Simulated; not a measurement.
# Ge2O6Li4, LDA: a self-consistent calculation at fixed positions

Program: an electronic-structure code (development build), plane waves with its own PAW datasets. The cell is a slab in vacuum. It was generated, and needn't be a real material.

## Input

Lengths are in Å, energies in eV and positions fractional. Keys for the starting density, mixing and convergence are left out.

```yaml
crystal:
  lattice:
    - [4.940082, 0.0, 0.0]
    - [-0.017047, -5.665183, 0.0]
    - [0.0, 0.0, 22.13370314]
  atoms:
    - { symbol: Ge, position: [0.524119, 0.745577, 0.4945034] }
    - { symbol: Ge, position: [0.985487, 0.928522, 0.42119672] }
    - { symbol: O, position: [0.12343, 0.770172, 0.48874503] }
    - { symbol: O, position: [0.611743, 0.909364, 0.42849288] }
    - { symbol: Li, position: [0.973838, 0.945746, 0.58014587] }
    - { symbol: Li, position: [0.479044, 0.256859, 0.5657792] }
    - { symbol: Li, position: [0.987793, 0.400409, 0.49962301] }
    - { symbol: Li, position: [0.475543, 0.263708, 0.42154475] }
    - { symbol: O, position: [0.590784, 0.920413, 0.5655613] }
    - { symbol: O, position: [0.087973, 0.261221, 0.58050644] }
    - { symbol: O, position: [0.582672, 0.456563, 0.49893172] }
    - { symbol: O, position: [0.10992, 0.209462, 0.41949356] }
kpoints:
  mp_grid: { grid: [4, 3, 1], shift: [0.5, 0.0, 0.0] }
magnetization:
  spin_polarized: false
scf:
  occupations: { method: fermi_dirac }
hamiltonian:
  pseudopotentials: { kind: paw }
  xc: lda
basis:
  ecutwfc: 420
efield:
  axis: 3
  dipole_correction: true
```

## Result

- Free energy: -12570.8233 eV per cell, -1047.5686 eV per atom (its zero depends on the PAW datasets)
- Energy extrapolated to zero smearing: -12570.6722 eV per cell
- Valence electrons: 76
- k-points at the start of the run: 6
- Spin: not polarised

Electrons near each atom are the smooth valence density's integral over a sphere (radii in Å: Ge 1.40, O 0.95, Li 1.40). The spheres may overlap, only waves up to 11 Å⁻¹ are summed, and the values aren't ionic charges.

| Atom | Electrons |
|---|---|
| Ge 1 | 14.48 |
| Ge 2 | 14.01 |
| O 3 | 5.61 |
| O 4 | 5.71 |
| Li 5 | 3.20 |
| Li 6 | 3.28 |
| Li 7 | 3.08 |
| Li 8 | 3.19 |
| O 9 | 5.56 |
| O 10 | 5.41 |
| O 11 | 5.76 |
| O 12 | 5.68 |

Long-wave Fourier components of the smooth valence density, as its integral over the cell times exp(-iG·r), in electrons:

| h k l | d, Å | Re | Im |
|---|---|---|---|
| 0 0 1 | 22.134 | -70.2 | -6.45 |
| 0 0 2 | 11.067 | 54.3 | 11.1 |
| 0 0 3 | 7.378 | -33.0 | -13.0 |
| 0 1 0 | 5.665 | 16.6 | 10.4 |
| 0 0 4 | 5.533 | 11.8 | 11.8 |
| 0 1 1 | 5.488 | -10.8 | -15.9 |
| 0 1 -1 | 5.488 | -17.0 | -6.00 |
| 0 1 2 | 5.043 | 1.11 | 20.8 |
| 0 1 -2 | 5.043 | 12.2 | 3.87 |
| 1 0 0 | 4.940 | -0.50 | 1.61 |
| 1 0 1 | 4.821 | 2.15 | -5.75 |
| 1 0 -1 | 4.821 | 1.97 | 2.28 |
| 1 0 2 | 4.511 | -6.27 | 9.01 |
| 1 0 -2 | 4.511 | -6.06 | -4.96 |

This state isn't known to be the ground state.
